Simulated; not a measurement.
# Sc2Ca2Na2, r2SCAN: a self-consistent calculation at fixed positions

Program: an electronic-structure code (development build), plane waves with its own PAW datasets. The cell is a known structure type with other elements put in, at an estimated volume, with no exact symmetry. It was generated, and needn't be a real material.

## Input

Lengths are in Å, energies in eV and positions fractional. Keys for the starting density, mixing and convergence are left out.

```yaml
crystal:
  lattice:
    - [-0.02432616, 4.31346064, 0.06194317]
    - [4.24912208, -0.02432616, -0.00740449]
    - [2.12600069, 2.03077555, -8.20287549]
  atoms:
    - { symbol: Sc, position: [0.487068, 0.004506, 0.002639] }
    - { symbol: Sc, position: [0.990811, 0.448285, 0.011887] }
    - { symbol: Ca, position: [0.306368, 0.347162, 0.360627] }
    - { symbol: Ca, position: [0.668596, 0.63471, 0.65516] }
    - { symbol: Na, position: [0.120802, 0.15727, 0.74075] }
    - { symbol: Na, position: [0.893801, 0.876541, 0.260352] }
kpoints:
  mp_grid: { grid: [4, 5, 3], shift: [0.0, 0.0, 0.0] }
magnetization:
  spin_polarized: false
scf:
  occupations: { method: fermi_dirac }
  lower_state_search: "off"
hamiltonian:
  pseudopotentials: { kind: paw }
  xc: r2scan
basis:
  ecutwfc: 500
```

## Result

- Free energy: -10898.0227 eV per cell, -1816.3371 eV per atom (its zero depends on the PAW datasets)
- Energy extrapolated to zero smearing: -10897.8943 eV per cell
- Valence electrons: 60
- k-points at the start of the run: 31
- Spin: not polarised

Electrons near each atom are the smooth valence density's integral over a sphere (radii in Å: Sc 1.40, Ca 1.40, Na 1.40). The spheres may overlap, only waves up to 11 Å⁻¹ are summed, and the values aren't ionic charges.

| Atom | Electrons |
|---|---|
| Sc 1 | 9.52 |
| Sc 2 | 9.53 |
| Ca 3 | 8.42 |
| Ca 4 | 8.43 |
| Na 5 | 8.57 |
| Na 6 | 8.58 |

Long-wave Fourier components of the smooth valence density, as its integral over the cell times exp(-iG·r), in electrons:

| h k l | d, Å | Re | Im |
|---|---|---|---|
| 0 0 1 | 8.228 | 8.22 | -0.38 |
| 1 0 0 | 4.200 | 5.38 | -1.17 |
| 1 0 1 | 4.143 | 2.41 | -1.29 |
| 0 1 1 | 4.117 | 7.42 | -3.55 |
| 0 0 2 | 4.114 | -2.95 | -0.94 |
| 0 1 0 | 4.111 | 1.21 | -4.26 |
| 1 0 -1 | 3.437 | 2.17 | 2.16 |
| 0 1 2 | 3.364 | 1.37 | -0.97 |
| 0 1 -1 | 3.354 | 1.41 | -0.31 |
| 1 0 2 | 3.345 | 0.45 | -0.58 |
| 1 -1 0 | 3.044 | 11.7 | 1.96 |
| 1 1 1 | 3.010 | 11.8 | -3.16 |
| 1 -1 -1 | 2.875 | -18.5 | -0.11 |
| 1 1 0 | 2.842 | -16.3 | -3.09 |

This state isn't known to be the ground state.
